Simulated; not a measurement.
# N2Cr4O8, PBE +U: a self-consistent calculation at fixed positions

Program: an electronic-structure code (development build), plane waves with its own PAW datasets. The cell is a known structure type with other elements put in, at an estimated volume. It was generated, and needn't be a real material.

## Input

Lengths are in Å, energies in eV and positions fractional. Keys for the starting density, mixing and convergence are left out.

```yaml
crystal:
  lattice:
    - [0.0, 4.07909834, 4.07909834]
    - [4.07909834, 0.0, 4.07909834]
    - [4.07909834, 4.07909834, 0.0]
  atoms:
    - { symbol: "N", position: [0.125, 0.125, 0.125] }
    - { symbol: "N", position: [0.875, 0.875, 0.875] }
    - { symbol: Cr, position: [0.5, 0.5, 0.5], spin: -0.53 }
    - { symbol: Cr, position: [0.0, 0.5, 0.5], spin: 0.53 }
    - { symbol: Cr, position: [0.5, 0.5, 0.0], spin: 0.53 }
    - { symbol: Cr, position: [0.5, 0.0, 0.5], spin: 0.85 }
    - { symbol: O, position: [0.262, 0.262, 0.262] }
    - { symbol: O, position: [0.286, 0.738, 0.738] }
    - { symbol: O, position: [0.262, 0.262, 0.714] }
    - { symbol: O, position: [0.738, 0.286, 0.738] }
    - { symbol: O, position: [0.714, 0.262, 0.262] }
    - { symbol: O, position: [0.738, 0.738, 0.738] }
    - { symbol: O, position: [0.262, 0.714, 0.262] }
    - { symbol: O, position: [0.738, 0.738, 0.286] }
kpoints:
  mp_grid: { grid: [4, 4, 4], shift: [0.0, 0.0, 0.0] }
magnetization:
  spin_polarized: true
scf:
  occupations: { method: cold, width: 0.1104 }
  lower_state_search: "off"
hamiltonian:
  pseudopotentials: { kind: paw }
  xc: pbe
  hubbard:
    projectors: all-electron-ortho-atomic
    sites: [{ species: Cr, l: d, u_eff: 1.71 }]
basis:
  ecutwfc: 420
```

## Result

- Free energy: -18802.7265 eV per cell, -1343.0519 eV per atom (its zero depends on the PAW datasets)
- Valence electrons: 114
- Spin: collinear
- Total spin moment of the cell: about 4.0 μB

Electrons near each atom are the smooth valence density's integral over a sphere (radii in Å: N 1.02, Cr 1.40, O 0.95). The spheres may overlap, only waves up to 11 Å⁻¹ are summed, and the values aren't ionic charges. The spin moments are the program's own, from other spheres that don't overlap.

| Atom | Electrons | Spin moment, μB |
|---|---|---|
| N 1 | 4.16 | -0.52 |
| N 2 | 4.16 | -0.52 |
| Cr 3 | 14.48 | -2.22 |
| Cr 4 | 14.50 | 2.19 |
| Cr 5 | 14.50 | 2.19 |
| Cr 6 | 14.50 | 2.19 |
| O 7 | 5.70 | -0.02 |
| O 8 | 5.70 | 0.00 |
| O 9 | 5.70 | 0.00 |
| O 10 | 5.70 | 0.00 |
| O 11 | 5.70 | 0.00 |
| O 12 | 5.70 | -0.02 |
| O 13 | 5.70 | 0.00 |
| O 14 | 5.70 | 0.00 |

Long-wave Fourier components of the smooth valence density, as its integral over the cell times exp(-iG·r), in electrons:

| h k l | d, Å | Re | Im |
|---|---|---|---|
| 0 0 1 | 4.710 | -22.0 | 0.00 |
| 0 1 0 | 4.710 | -22.0 | 0.00 |
| 1 0 0 | 4.710 | -22.0 | 0.00 |
| 1 1 1 | 4.710 | 22.1 | 0.00 |
| 1 2 1 | 2.884 | -6.77 | 0.00 |
| 2 1 1 | 2.884 | -6.77 | 0.00 |
| 0 1 -1 | 2.884 | 6.77 | 0.00 |
| 1 0 -1 | 2.884 | 6.77 | 0.00 |
| 1 1 2 | 2.884 | -6.77 | 0.00 |
| 1 -1 0 | 2.884 | 6.77 | 0.00 |
| 0 1 2 | 2.460 | -18.5 | 0.00 |
| 0 2 1 | 2.460 | -18.5 | 0.00 |
| 1 0 2 | 2.460 | -18.5 | 0.00 |
| 1 1 -1 | 2.460 | 18.5 | 0.00 |

This state isn't known to be the ground state.
